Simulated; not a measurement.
# H6FeMg2Ag2In4, PBE: a self-consistent calculation at fixed positions

Program: an electronic-structure code (development build), plane waves with its own PAW datasets. The cell is a stack of two films. It was generated, and needn't be a real material.

## Input

Lengths are in Å, energies in eV and positions fractional. Keys for the starting density, mixing and convergence are left out.

```yaml
crystal:
  lattice:
    - [4.598408, -0.0132, 0.000356]
    - [2.310635, -3.841077, 0.015426]
    - [0.000908, -0.044894, 11.477581]
  atoms:
    - { symbol: H, position: [0.375183, 0.44965, 0.235483] }
    - { symbol: H, position: [0.889919, 0.931965, 0.235243] }
    - { symbol: H, position: [0.741036, 0.764695, 0.081567] }
    - { symbol: H, position: [0.214906, 0.286164, 0.082422] }
    - { symbol: H, position: [0.215192, 0.767157, 0.077606] }
    - { symbol: H, position: [0.899583, 0.436472, 0.232101] }
    - { symbol: Fe, position: [0.036595, 0.614299, 0.154488] }
    - { symbol: Mg, position: [0.382959, 0.949936, 0.235326] }
    - { symbol: Mg, position: [0.708868, 0.27689, 0.078617] }
    - { symbol: Ag, position: [0.331092, 0.693859, 0.48203] }
    - { symbol: Ag, position: [0.66992, 0.029134, 0.810107] }
    - { symbol: In, position: [0.667523, 0.027262, 0.562351] }
    - { symbol: In, position: [0.994076, 0.367783, 0.888835] }
    - { symbol: In, position: [0.991959, 0.358783, 0.400134] }
    - { symbol: In, position: [0.328126, 0.691738, 0.727387] }
kpoints:
  mp_grid: { grid: [5, 5, 2], shift: [0.0, 0.5, 0.0] }
magnetization:
  spin_polarized: false
scf:
  occupations: { method: methfessel_paxton, width: 0.0213 }
  lower_state_search: "off"
hamiltonian:
  pseudopotentials: { kind: paw }
  xc: pbe
basis:
  ecutwfc: 420
```

## Result

- Free energy: -45995.4275 eV per cell, -3066.3618 eV per atom (its zero depends on the PAW datasets)
- Energy extrapolated to zero smearing: -45995.4275 eV per cell
- Valence electrons: 132
- k-points at the start of the run: 26
- Spin: not polarised

Electrons near each atom are the smooth valence density's integral over a sphere (radii in Å: H 0.66, Fe 1.40, Mg 1.40, Ag 1.40, In 1.40). The spheres may overlap, only waves up to 11 Å⁻¹ are summed, and the values aren't ionic charges.

| Atom | Electrons |
|---|---|
| H 1 | 0.68 |
| H 2 | 0.71 |
| H 3 | 0.77 |
| H 4 | 0.72 |
| H 5 | 0.69 |
| H 6 | 0.75 |
| Fe 7 | 17.12 |
| Mg 8 | 9.07 |
| Mg 9 | 9.03 |
| Ag 10 | 18.28 |
| Ag 11 | 18.27 |
| In 12 | 11.52 |
| In 13 | 11.53 |
| In 14 | 11.60 |
| In 15 | 11.53 |

Long-wave Fourier components of the smooth valence density, as its integral over the cell times exp(-iG·r), in electrons:

| h k l | d, Å | Re | Im |
|---|---|---|---|
| 0 0 1 | 11.477 | -4.23 | 1.38 |
| 0 0 2 | 5.739 | -3.58 | 0.33 |
| 1 1 0 | 3.954 | 0.37 | 10.3 |
| 1 0 0 | 3.934 | 1.07 | -0.29 |
| 0 1 0 | 3.834 | -1.22 | 8.17 |
| 0 0 3 | 3.826 | -43.3 | -15.1 |
| 1 1 1 | 3.743 | -24.7 | 14.0 |
| 1 1 -1 | 3.733 | -1.03 | -1.27 |
| 1 0 -1 | 3.726 | 26.2 | 30.4 |
| 1 0 1 | 3.717 | 1.57 | -0.63 |
| 0 1 1 | 3.645 | -1.11 | 0.70 |
| 0 1 -1 | 3.628 | -5.88 | -29.6 |
| 1 1 2 | 3.262 | 31.3 | -13.7 |
| 1 0 -2 | 3.251 | 3.81 | -3.71 |

This state isn't known to be the ground state.
